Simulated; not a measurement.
# S4InPBa2O6TbSb, a composed functional: a self-consistent calculation at fixed positions

Program: an electronic-structure code (development build), plane waves with its own PAW datasets. The cell is a stack of two films. It was generated, and needn't be a real material.

## Input

Lengths are in Å, energies in eV and positions fractional. Keys for the starting density, mixing and convergence are left out.

```yaml
crystal:
  lattice:
    - [5.942777, -0.032521, -0.01689]
    - [2.75072, 5.124924, 0.067839]
    - [-0.028884, 0.15317, 10.507593]
  atoms:
    - { symbol: S, position: [0.710487, 0.208807, 0.089627] }
    - { symbol: S, position: [0.623562, 0.224382, 0.37189] }
    - { symbol: S, position: [0.92012, 0.622764, 0.244593] }
    - { symbol: S, position: [0.363146, 0.949886, 0.173694] }
    - { symbol: In, position: [0.259457, 0.662847, 0.345037] }
    - { symbol: P, position: [0.659628, 0.93601, 0.208483] }
    - { symbol: Ba, position: [0.776397, 0.127894, 0.632988] }
    - { symbol: Ba, position: [0.436917, 0.767301, 0.868196] }
    - { symbol: O, position: [0.75092, 0.608496, 0.618946] }
    - { symbol: O, position: [0.977389, 0.235706, 0.900194] }
    - { symbol: O, position: [0.478593, 0.241141, 0.893411] }
    - { symbol: O, position: [0.314184, 0.615794, 0.649214] }
    - { symbol: O, position: [0.321599, 0.073244, 0.636872] }
    - { symbol: O, position: [0.911771, 0.801092, 0.875079] }
    - { symbol: Tb, position: [0.133692, 0.410515, 0.772803] }
    - { symbol: Sb, position: [0.413044, 0.755336, 0.53255] }
kpoints:
  mp_grid: { grid: [4, 4, 2], shift: [0.0, 0.5, 0.0] }
magnetization:
  spin_polarized: false
scf:
  occupations: { method: fermi_dirac }
  lower_state_search: standard
hamiltonian:
  pseudopotentials: { kind: paw }
  xc: { exchange: r2scan, correlation: pbesol }
basis:
  ecutwfc: 500
```

## Result

- Free energy: -41857.3341 eV per cell, -2616.0834 eV per atom (its zero depends on the PAW datasets)
- Energy extrapolated to zero smearing: -41857.2062 eV per cell
- Valence electrons: 132
- k-points at the start of the run: 16
- Spin: not polarised

Electrons near each atom are the smooth valence density's integral over a sphere (radii in Å: S 1.32, In 1.40, P 1.39, Ba 1.40, O 0.95, Tb 1.40, Sb 1.40). The spheres may overlap, only waves up to 11 Å⁻¹ are summed, and the values aren't ionic charges.

| Atom | Electrons |
|---|---|
| S 1 | 5.14 |
| S 2 | 5.42 |
| S 3 | 5.84 |
| S 4 | 5.82 |
| In 5 | 11.71 |
| P 6 | 6.25 |
| Ba 7 | 7.38 |
| Ba 8 | 7.34 |
| O 9 | 5.69 |
| O 10 | 5.53 |
| O 11 | 5.51 |
| O 12 | 5.97 |
| O 13 | 5.71 |
| O 14 | 5.47 |
| Tb 15 | 16.96 |
| Sb 16 | 14.24 |

Long-wave Fourier components of the smooth valence density, as its integral over the cell times exp(-iG·r), in electrons:

| h k l | d, Å | Re | Im |
|---|---|---|---|
| 0 0 1 | 10.504 | -11.1 | 26.5 |
| 0 0 2 | 5.252 | -16.2 | 4.17 |
| 1 0 0 | 5.251 | -10.5 | -16.5 |
| 0 1 0 | 5.138 | -7.65 | 10.1 |
| 1 1 0 | 5.036 | 0.97 | 1.09 |
| 1 0 -1 | 4.732 | 3.57 | 1.24 |
| 0 1 1 | 4.670 | 16.4 | -27.3 |
| 1 0 1 | 4.662 | 22.3 | 16.8 |
| 0 1 -1 | 4.563 | -5.21 | -8.10 |
| 1 1 1 | 4.560 | -6.98 | -6.33 |
| 1 1 -1 | 4.522 | -18.7 | 20.7 |
| 1 0 -2 | 3.749 | -23.8 | 0.22 |
| 0 1 2 | 3.728 | 13.6 | -3.95 |
| 1 0 2 | 3.679 | -7.19 | 18.4 |

This state isn't known to be the ground state.
